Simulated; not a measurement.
# Nd2Ni2Si4, PBE: a self-consistent calculation at fixed positions

Program: an electronic-structure code (development build), plane waves with its own PAW datasets. The cell is a known structure type with other elements put in, then strained and with its atoms displaced. It was generated, and needn't be a real material.

## Input

Lengths are in Å, energies in eV and positions fractional. Keys for the starting density, mixing and convergence are left out.

```yaml
crystal:
  lattice:
    - [4.088643, 0.0028, 0.007847]
    - [2.038498, -8.493465, -0.011679]
    - [-0.007697, -0.007359, -4.059265]
  atoms:
    - { symbol: Nd, position: [0.102656, 0.795256, 0.780179] }
    - { symbol: Nd, position: [0.953413, 0.198435, 0.267035] }
    - { symbol: Ni, position: [0.750011, 0.473507, 0.727887] }
    - { symbol: Ni, position: [0.272919, 0.504174, 0.303653] }
    - { symbol: Si, position: [0.464655, 0.100564, 0.689942] }
    - { symbol: Si, position: [0.520992, 0.934186, 0.214903] }
    - { symbol: Si, position: [0.319268, 0.333509, 0.761664] }
    - { symbol: Si, position: [0.68266, 0.644508, 0.294707] }
kpoints:
  mp_grid: { grid: [5, 2, 5], shift: [0.5, 0.0, 0.5] }
magnetization:
  spin_polarized: false
scf:
  occupations: { method: fermi_dirac, width: 0.0191 }
  lower_state_search: "off"
hamiltonian:
  pseudopotentials: { kind: paw }
  xc: pbe
basis:
  ecutwfc: 420
```

## Result

- Free energy: -28885.2462 eV per cell, -3610.6558 eV per atom (its zero depends on the PAW datasets)
- Energy extrapolated to zero smearing: -28885.2164 eV per cell
- Valence electrons: 80
- k-points at the start of the run: 26
- Spin: not polarised

Electrons near each atom are the smooth valence density's integral over a sphere (radii in Å: Nd 1.40, Ni 1.38, Si 1.40). The spheres may overlap, only waves up to 11 Å⁻¹ are summed, and the values aren't ionic charges.

| Atom | Electrons |
|---|---|
| Nd 1 | 11.54 |
| Nd 2 | 11.68 |
| Ni 3 | 17.78 |
| Ni 4 | 17.75 |
| Si 5 | 3.88 |
| Si 6 | 3.51 |
| Si 7 | 3.90 |
| Si 8 | 3.52 |

Long-wave Fourier components of the smooth valence density, as its integral over the cell times exp(-iG·r), in electrons:

| h k l | d, Å | Re | Im |
|---|---|---|---|
| 0 1 0 | 8.495 | -24.8 | -3.21 |
| 0 2 0 | 4.247 | 15.5 | 2.92 |
| 0 0 1 | 4.059 | -7.24 | 0.58 |
| 1 0 0 | 3.976 | 7.77 | -2.83 |
| 1 1 0 | 3.974 | 11.5 | -1.84 |
| 0 1 1 | 3.668 | -0.92 | 1.67 |
| 0 1 -1 | 3.657 | 15.2 | 3.55 |
| 1 -1 0 | 3.317 | -2.27 | -0.02 |
| 1 2 0 | 3.313 | -13.3 | 1.17 |
| 0 2 1 | 2.940 | -19.0 | 0.57 |
| 0 2 -1 | 2.929 | 5.70 | 2.64 |
| 1 0 -1 | 2.847 | 19.5 | 0.68 |
| 1 1 -1 | 2.844 | -15.0 | -2.45 |
| 1 1 1 | 2.836 | 14.5 | 0.03 |

This state isn't known to be the ground state.
